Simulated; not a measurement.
# Ge2Li2Al2, a composed functional: a self-consistent calculation at fixed positions

Program: an electronic-structure code (development build), plane waves with its own PAW datasets. The cell is strained, with displaced atoms. It was generated, and needn't be a real material.

## Input

Lengths are in Å, energies in eV and positions fractional. Keys for the starting density, mixing and convergence are left out.

```yaml
crystal:
  lattice:
    - [-2.979085, 0.054455, 2.904915]
    - [3.185316, -0.020772, 3.111146]
    - [-0.075227, 6.039763, 0.033683]
  atoms:
    - { symbol: Ge, position: [0.004604, 0.994539, 0.506024] }
    - { symbol: Ge, position: [0.501012, 0.492433, 0.992199] }
    - { symbol: Li, position: [0.003081, 0.509757, 0.739852] }
    - { symbol: Li, position: [0.493421, 0.001962, 0.242684] }
    - { symbol: Al, position: [0.981274, 0.492746, 0.247863] }
    - { symbol: Al, position: [0.484211, 0.984741, 0.743303] }
kpoints:
  mp_grid: { grid: [4, 4, 3], shift: [0.0, 0.5, 0.5] }
magnetization:
  spin_polarized: false
scf:
  occupations: { method: fermi_dirac, width: 0.0196 }
  lower_state_search: "off"
hamiltonian:
  pseudopotentials: { kind: paw }
  xc: { exchange: b88, correlation: vwn5 }
basis:
  ecutwfc: 420
```

## Result

- Free energy: -10206.1550 eV per cell, -1701.0258 eV per atom (its zero depends on the PAW datasets)
- Energy extrapolated to zero smearing: -10206.1550 eV per cell
- Valence electrons: 40
- k-points at the start of the run: 24
- Spin: not polarised

Electrons near each atom are the smooth valence density's integral over a sphere (radii in Å: Ge 1.40, Li 1.40, Al 1.40). The spheres may overlap, only waves up to 11 Å⁻¹ are summed, and the values aren't ionic charges.

| Atom | Electrons |
|---|---|
| Ge 1 | 13.22 |
| Ge 2 | 13.19 |
| Li 3 | 2.84 |
| Li 4 | 2.77 |
| Al 5 | 2.01 |
| Al 6 | 2.08 |

Long-wave Fourier components of the smooth valence density, as the integral over the cell of the density times exp(-iG·r), in electrons:

| h k l | d, Å | Re | Im |
|---|---|---|---|
| 0 0 1 | 6.038 | -0.10 | 1.10 |
| 0 1 0 | 4.451 | 0.00 | 0.03 |
| 1 0 0 | 4.159 | 0.00 | -0.37 |
| 0 1 -1 | 3.598 | -21.1 | 1.40 |
| 0 1 1 | 3.567 | -21.6 | -3.23 |
| 1 0 1 | 3.467 | -21.2 | 2.55 |
| 1 0 -1 | 3.385 | -21.2 | -1.88 |
| 1 -1 0 | 3.076 | 15.0 | -1.39 |
| 0 0 2 | 3.019 | 14.8 | -0.26 |
| 1 1 0 | 3.003 | 14.9 | 0.38 |
| 1 -1 1 | 2.769 | 0.04 | 0.89 |
| 1 -1 -1 | 2.713 | 0.03 | -0.70 |
| 1 1 1 | 2.702 | -0.18 | 1.11 |
| 1 1 -1 | 2.675 | 0.23 | -0.48 |

This state isn't known to be the ground state.
